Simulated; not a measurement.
# Cr2Cl4, a composed functional: a self-consistent calculation at fixed positions

Program: an electronic-structure code (development build), plane waves with its own PAW datasets. The cell is disordered. It was generated, and needn't be a real material.

## Input

Lengths are in Å, energies in eV and positions fractional. Keys for the starting density, mixing and convergence are left out.

```yaml
crystal:
  lattice:
    - [5.878683, 0.168811, 0.094697]
    - [0.156147, 4.989834, -0.836539]
    - [0.080221, -0.021741, 5.280828]
  atoms:
    - { symbol: Cr, position: [0.191962, 0.653498, 0.726781] }
    - { symbol: Cr, position: [0.434809, 0.944881, 0.275845] }
    - { symbol: Cl, position: [0.943349, 0.783762, 0.25525] }
    - { symbol: Cl, position: [0.693904, 0.500367, 0.563448] }
    - { symbol: Cl, position: [0.675783, 0.041119, 0.78371] }
    - { symbol: Cl, position: [0.043898, 0.242858, 0.053285] }
kpoints:
  mp_grid: { grid: [3, 4, 4], shift: [0.5, 0.0, 0.5] }
magnetization:
  spin_polarized: false
scf:
  occupations: { method: methfessel_paxton, width: 0.0499 }
  lower_state_search: "off"
hamiltonian:
  pseudopotentials: { kind: paw }
  xc:
    exchange: { pbe: { weight: 1.0, kappa: 1.226, mu: 0.191 } }
    correlation: lda
basis:
  ecutwfc: 420
```

## Result

- Free energy: -11159.3949 eV per cell, -1859.8992 eV per atom (its zero depends on the PAW datasets)
- Energy extrapolated to zero smearing: -11159.3948 eV per cell
- Valence electrons: 56
- k-points at the start of the run: 24
- Spin: not polarised

Electrons near each atom are the smooth valence density's integral over a sphere (radii in Å: Cr 1.40, Cl 1.28). The spheres may overlap, only waves up to 11 Å⁻¹ are summed, and the values aren't ionic charges.

| Atom | Electrons |
|---|---|
| Cr 1 | 12.45 |
| Cr 2 | 12.47 |
| Cl 3 | 6.12 |
| Cl 4 | 6.11 |
| Cl 5 | 6.12 |
| Cl 6 | 6.11 |

Long-wave Fourier components of the smooth valence density, as the integral over the cell of the density times exp(-iG·r), in electrons:

| h k l | d, Å | Re | Im |
|---|---|---|---|
| 1 0 0 | 5.867 | -0.38 | -5.00 |
| 0 0 1 | 5.201 | -2.43 | 0.27 |
| 0 1 0 | 4.979 | 5.57 | 12.0 |
| 1 0 1 | 3.975 | 7.28 | 2.32 |
| 0 1 -1 | 3.950 | 5.59 | 7.54 |
| 1 1 0 | 3.920 | -2.76 | 1.65 |
| 1 0 -1 | 3.815 | 5.01 | -7.04 |
| 1 -1 0 | 3.684 | -18.1 | 1.44 |
| 0 1 1 | 3.324 | 2.79 | -19.2 |
| 1 1 -1 | 3.305 | 12.3 | -12.7 |
| 1 -1 1 | 3.249 | -4.15 | 3.10 |
| 1 1 1 | 2.981 | -15.4 | 12.6 |
| 2 0 0 | 2.934 | 0.28 | -3.92 |
| 1 -1 -1 | 2.811 | 7.71 | 9.39 |

This state isn't known to be the ground state. Spin polarisation was switched off, and a magnetic state may lie much lower.
